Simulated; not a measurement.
# KBrO3, PBE: a self-consistent calculation at fixed positions

Program: an electronic-structure code (development build), plane waves with its own PAW datasets. The cell is strained, with displaced atoms. It was generated, and needn't be a real material.

## Input

Lengths are in Å, energies in eV and positions fractional. Keys for the starting density, mixing and convergence are left out.

```yaml
crystal:
  lattice:
    - [4.167407, -0.001616, -0.018354]
    - [0.289094, 4.31387, -0.067329]
    - [0.27233, 0.215285, 4.426111]
  atoms:
    - { symbol: K, position: [0.982486, 0.00443, 0.993238] }
    - { symbol: Br, position: [0.499229, 0.502717, 0.49863] }
    - { symbol: O, position: [0.599321, 0.556505, 0.118984] }
    - { symbol: O, position: [0.138812, 0.561472, 0.585663] }
    - { symbol: O, position: [0.583404, 0.123471, 0.585937] }
kpoints:
  mp_grid: { grid: [4, 4, 4], shift: [0.5, 0.0, 0.0] }
magnetization:
  spin_polarized: false
scf:
  occupations: { method: fermi_dirac }
  lower_state_search: "off"
hamiltonian:
  pseudopotentials: { kind: paw }
  xc: pbe
basis:
  ecutwfc: 420
```

## Result

- Free energy: -6018.1393 eV per cell, -1203.6279 eV per atom (its zero depends on the PAW datasets)
- Energy extrapolated to zero smearing: -6018.1393 eV per cell
- Valence electrons: 34
- k-points at the start of the run: 32
- Spin: not polarised

Electrons near each atom are the smooth valence density's integral over a sphere (radii in Å: K 1.40, Br 1.40, O 0.95). The spheres may overlap, only waves up to 11 Å⁻¹ are summed, and the values aren't ionic charges.

| Atom | Electrons |
|---|---|
| K 1 | 7.86 |
| Br 2 | 8.51 |
| O 3 | 5.68 |
| O 4 | 5.90 |
| O 5 | 5.72 |

Long-wave Fourier components of the smooth valence density, as the integral over the cell of the density times exp(-iG·r), in electrons:

| h k l | d, Å | Re | Im |
|---|---|---|---|
| 0 0 1 | 4.430 | -2.79 | 2.13 |
| 0 1 0 | 4.312 | -3.59 | 0.05 |
| 1 0 0 | 4.152 | -3.00 | 2.46 |
| 0 1 1 | 3.143 | 7.51 | 4.87 |
| 1 0 1 | 3.115 | 8.45 | 5.71 |
| 1 1 0 | 3.092 | 7.74 | 5.25 |
| 0 1 -1 | 3.040 | 3.48 | -0.45 |
| 1 0 -1 | 2.950 | 3.15 | 1.27 |
| 1 -1 0 | 2.899 | 3.25 | 0.51 |
| 1 1 1 | 2.616 | -0.01 | -11.1 |
| 1 1 -1 | 2.462 | 11.9 | -5.79 |
| 1 -1 1 | 2.443 | 10.0 | -6.83 |
| 1 -1 -1 | 2.408 | 12.1 | 4.89 |
| 0 0 2 | 2.215 | 8.17 | -9.32 |

This state isn't known to be the ground state.
